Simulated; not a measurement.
# O7Zn2V2, a composed functional: a self-consistent calculation at fixed positions

Program: an electronic-structure code (development build), plane waves with its own PAW datasets. The cell is strained, with displaced atoms. It was generated, and needn't be a real material.

## Input

Lengths are in Å, energies in eV and positions fractional. Keys for the starting density, mixing and convergence are left out.

```yaml
crystal:
  lattice:
    - [3.49166025, 4.25748341, 0.05064329]
    - [3.55124516, -4.30642842, -0.01467746]
    - [1.57821871, -0.04812839, -4.84428451]
  atoms:
    - { symbol: O, position: [0.40538065, 0.40212629, 0.78992094] }
    - { symbol: O, position: [0.58953418, 0.59414516, 0.19190076] }
    - { symbol: O, position: [0.38041197, 0.07196099, 0.26397371] }
    - { symbol: O, position: [0.93543106, 0.6223561, 0.69466881] }
    - { symbol: O, position: [0.64785851, 0.93809026, 0.70762978] }
    - { symbol: O, position: [0.07217905, 0.36988285, 0.2603974] }
    - { symbol: Zn, position: [0.32749556, 0.68514592, 0.50316427] }
    - { symbol: Zn, position: [0.7123051, 0.33358733, 0.48494425] }
    - { symbol: V, position: [0.21387088, 0.22470013, 0.08720427] }
    - { symbol: V, position: [0.74708857, 0.78786485, 0.88937367] }
    - { symbol: O, position: [0.99398078, 0.01355353, 0.00214628] }
kpoints:
  mp_grid: { grid: [4, 4, 4], shift: [0.0, 0.5, 0.0] }
magnetization:
  spin_polarized: false
scf:
  occupations: { method: fermi_dirac }
  lower_state_search: "off"
hamiltonian:
  pseudopotentials: { kind: paw }
  xc: { exchange: { rpbe: 0.6, rpw86: 0.4 }, correlation: lyp }
basis:
  ecutwfc: 420
```

## Result

- Free energy: -16520.1867 eV per cell, -1501.8352 eV per atom (its zero depends on the PAW datasets)
- Energy extrapolated to zero smearing: -16520.1867 eV per cell
- Valence electrons: 92
- k-points at the start of the run: 32
- Spin: not polarised

Electrons near each atom are the smooth valence density's integral over a sphere (radii in Å: O 0.95, Zn 1.40, V 1.40). The spheres may overlap, only waves up to 11 Å⁻¹ are summed, and the values aren't ionic charges.

| Atom | Electrons |
|---|---|
| O 1 | 5.79 |
| O 2 | 5.79 |
| O 3 | 5.77 |
| O 4 | 5.64 |
| O 5 | 6.28 |
| O 6 | 5.94 |
| Zn 7 | 11.06 |
| Zn 8 | 11.00 |
| V 9 | 16.08 |
| V 10 | 15.80 |
| O 11 | 5.77 |

Long-wave Fourier components of the smooth valence density, as the integral over the cell of the density times exp(-iG·r), in electrons:

| h k l | d, Å | Re | Im |
|---|---|---|---|
| 0 1 0 | 5.302 | -6.35 | -0.73 |
| 1 0 0 | 5.258 | -5.90 | 1.56 |
| 0 0 1 | 4.852 | 1.55 | 0.05 |
| 1 -1 0 | 4.281 | 15.5 | 4.90 |
| 0 1 1 | 4.132 | -3.69 | -2.22 |
| 1 0 1 | 4.061 | -6.20 | -2.78 |
| 1 1 0 | 3.354 | -8.77 | -3.69 |
| 1 1 1 | 3.263 | -39.6 | -1.05 |
| 1 -1 -1 | 3.235 | 35.6 | 0.68 |
| 1 0 -1 | 3.217 | 23.7 | -1.50 |
| 0 1 -1 | 3.202 | 28.3 | -3.36 |
| 1 -1 1 | 3.186 | 32.0 | 4.02 |
| 0 2 0 | 2.651 | -10.7 | 1.19 |
| 1 -2 0 | 2.634 | 14.0 | 1.81 |

This state isn't known to be the ground state.
